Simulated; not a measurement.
# O9C3Ca2Y2, PBE: a self-consistent calculation at fixed positions

Program: an electronic-structure code (development build), plane waves with its own PAW datasets. The cell is disordered. It was generated, and needn't be a real material.

## Input

Lengths are in Å, energies in eV and positions fractional. Keys for the starting density, mixing and convergence are left out.

```yaml
crystal:
  lattice:
    - [6.073959, -1.065459, -1.572762]
    - [-0.482743, 6.919973, 0.656486]
    - [-0.524187, -0.013305, 5.508273]
  atoms:
    - { symbol: O, position: [0.881925, 0.647498, 0.168565] }
    - { symbol: O, position: [0.559972, 0.516751, 0.021608] }
    - { symbol: O, position: [0.259761, 0.942528, 0.258019] }
    - { symbol: O, position: [0.404466, 0.611472, 0.578173] }
    - { symbol: O, position: [0.725549, 0.770438, 0.303615] }
    - { symbol: O, position: [0.71853, 0.659772, 0.815802] }
    - { symbol: C, position: [0.780148, 0.384032, 0.27777] }
    - { symbol: C, position: [0.633951, 0.537449, 0.486739] }
    - { symbol: O, position: [0.417662, 0.735226, 0.254475] }
    - { symbol: O, position: [0.317372, 0.340008, 0.781045] }
    - { symbol: O, position: [0.513607, 0.906795, 0.521016] }
    - { symbol: C, position: [0.586214, 0.180767, 0.433209] }
    - { symbol: Ca, position: [0.947369, 0.050852, 0.71407] }
    - { symbol: Ca, position: [0.097583, 0.625245, 0.775439] }
    - { symbol: "Y", position: [0.526195, 0.046004, 0.96298] }
    - { symbol: "Y", position: [0.185188, 0.299778, 0.275468] }
kpoints:
  mp_grid: { grid: [3, 3, 4], shift: [0.5, 0.5, 0.0] }
magnetization:
  spin_polarized: false
scf:
  occupations: { method: fermi_dirac }
  lower_state_search: "off"
hamiltonian:
  pseudopotentials: { kind: paw }
  xc: pbe
basis:
  ecutwfc: 420
```

## Result

- Free energy: -17155.7414 eV per cell, -1072.2338 eV per atom (its zero depends on the PAW datasets)
- Energy extrapolated to zero smearing: -17155.5289 eV per cell
- Valence electrons: 108
- k-points at the start of the run: 19
- Spin: not polarised

Electrons near each atom are the smooth valence density's integral over a sphere (radii in Å: O 0.95, C 1.06, Ca 1.40, Y 1.40). The spheres may overlap, only waves up to 11 Å⁻¹ are summed, and the values aren't ionic charges.

| Atom | Electrons |
|---|---|
| O 1 | 5.35 |
| O 2 | 5.31 |
| O 3 | 5.37 |
| O 4 | 5.40 |
| O 5 | 5.39 |
| O 6 | 5.38 |
| C 7 | 3.26 |
| C 8 | 3.16 |
| O 9 | 5.39 |
| O 10 | 5.44 |
| O 11 | 5.41 |
| C 12 | 3.32 |
| Ca 13 | 8.46 |
| Ca 14 | 8.36 |
| Y 15 | 8.68 |
| Y 16 | 8.69 |

Long-wave Fourier components of the smooth valence density, as its integral over the cell times exp(-iG·r), in electrons:

| h k l | d, Å | Re | Im |
|---|---|---|---|
| 0 1 0 | 6.736 | -5.75 | 12.3 |
| 1 0 0 | 5.822 | -15.8 | -0.21 |
| 0 0 1 | 5.211 | -1.94 | -3.55 |
| 1 -1 0 | 5.037 | 7.95 | 3.89 |
| 1 0 -1 | 4.713 | 1.49 | -3.51 |
| 1 -1 -1 | 4.296 | 5.45 | -14.6 |
| 0 1 1 | 4.148 | -0.72 | -2.59 |
| 0 1 -1 | 4.095 | -4.58 | -0.51 |
| 1 1 0 | 3.963 | -10.9 | -5.23 |
| 1 1 -1 | 3.537 | 11.0 | -3.48 |
| 1 0 1 | 3.378 | 2.56 | 6.97 |
| 0 2 0 | 3.368 | 1.95 | -12.1 |
| 1 -2 0 | 3.272 | -14.1 | 6.68 |
| 1 -1 1 | 3.189 | -4.89 | -7.17 |

This state isn't known to be the ground state.
